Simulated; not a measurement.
# Cd4Sb3K, a composed functional: a self-consistent calculation at fixed positions

Program: an electronic-structure code (development build), plane waves with its own PAW datasets. The cell is a known structure type with other elements put in, at an estimated volume. It was generated, and needn't be a real material.

## Input

Lengths are in Å, energies in eV and positions fractional. Keys for the starting density, mixing and convergence are left out.

```yaml
crystal:
  lattice:
    - [2.322633, 4.022913, 0.0]
    - [-2.322633, 4.022913, 0.0]
    - [0.0, -2.681942, 12.435444]
  atoms:
    - { symbol: Cd, position: [0.08918, 0.08918, 0.26754] }
    - { symbol: Cd, position: [0.91082, 0.91082, 0.73246] }
    - { symbol: Cd, position: [0.30141, 0.30141, 0.90423] }
    - { symbol: Cd, position: [0.69859, 0.69859, 0.09577] }
    - { symbol: Sb, position: [0.22775, 0.22775, 0.68325] }
    - { symbol: Sb, position: [0.77225, 0.77225, 0.31675] }
    - { symbol: Sb, position: [0.0, 0.0, 0.0] }
    - { symbol: K, position: [0.5, 0.5, 0.5] }
kpoints:
  mp_grid: { grid: [5, 5, 2], shift: [0.0, 0.0, 0.0] }
magnetization:
  spin_polarized: false
scf:
  occupations: { method: fermi_dirac }
  lower_state_search: "off"
hamiltonian:
  pseudopotentials: { kind: paw }
  xc: { exchange: r2scan, correlation: pbe }
basis:
  ecutwfc: 500
```

## Result

- Free energy: -54112.0534 eV per cell, -6764.0067 eV per atom (its zero depends on the PAW datasets)
- Energy extrapolated to zero smearing: -54112.0436 eV per cell
- Valence electrons: 134
- k-points at the start of the run: 18
- Spin: not polarised

Electrons near each atom are the smooth valence density's integral over a sphere (radii in Å: Cd 1.40, Sb 1.40, K 1.40). The spheres may overlap, only waves up to 11 Å⁻¹ are summed, and the values aren't ionic charges.

| Atom | Electrons |
|---|---|
| Cd 1 | 18.76 |
| Cd 2 | 18.76 |
| Cd 3 | 18.69 |
| Cd 4 | 18.69 |
| Sb 5 | 13.29 |
| Sb 6 | 13.29 |
| Sb 7 | 13.22 |
| K 8 | 7.84 |

Long-wave Fourier components of the smooth valence density, as its integral over the cell times exp(-iG·r), in electrons:

| h k l | d, Å | Re | Im |
|---|---|---|---|
| 0 0 1 | 12.435 | 21.9 | 0.00 |
| 0 0 2 | 6.218 | -19.1 | 0.00 |
| 0 0 3 | 4.145 | 29.1 | 0.00 |
| 0 1 0 | 4.000 | 24.4 | 0.00 |
| 1 0 0 | 4.000 | 24.4 | 0.00 |
| 1 1 -1 | 4.000 | 24.4 | 0.00 |
| 0 1 -1 | 3.933 | -15.2 | 0.00 |
| 1 0 -1 | 3.933 | -15.2 | 0.00 |
| 1 1 0 | 3.933 | -15.2 | 0.00 |
| 0 1 1 | 3.694 | 23.5 | 0.00 |
| 1 0 1 | 3.694 | 23.5 | 0.00 |
| 1 1 -2 | 3.694 | 23.5 | 0.00 |
| 0 1 -2 | 3.541 | -40.2 | 0.00 |
| 1 0 -2 | 3.541 | -40.2 | 0.00 |

This state isn't known to be the ground state.
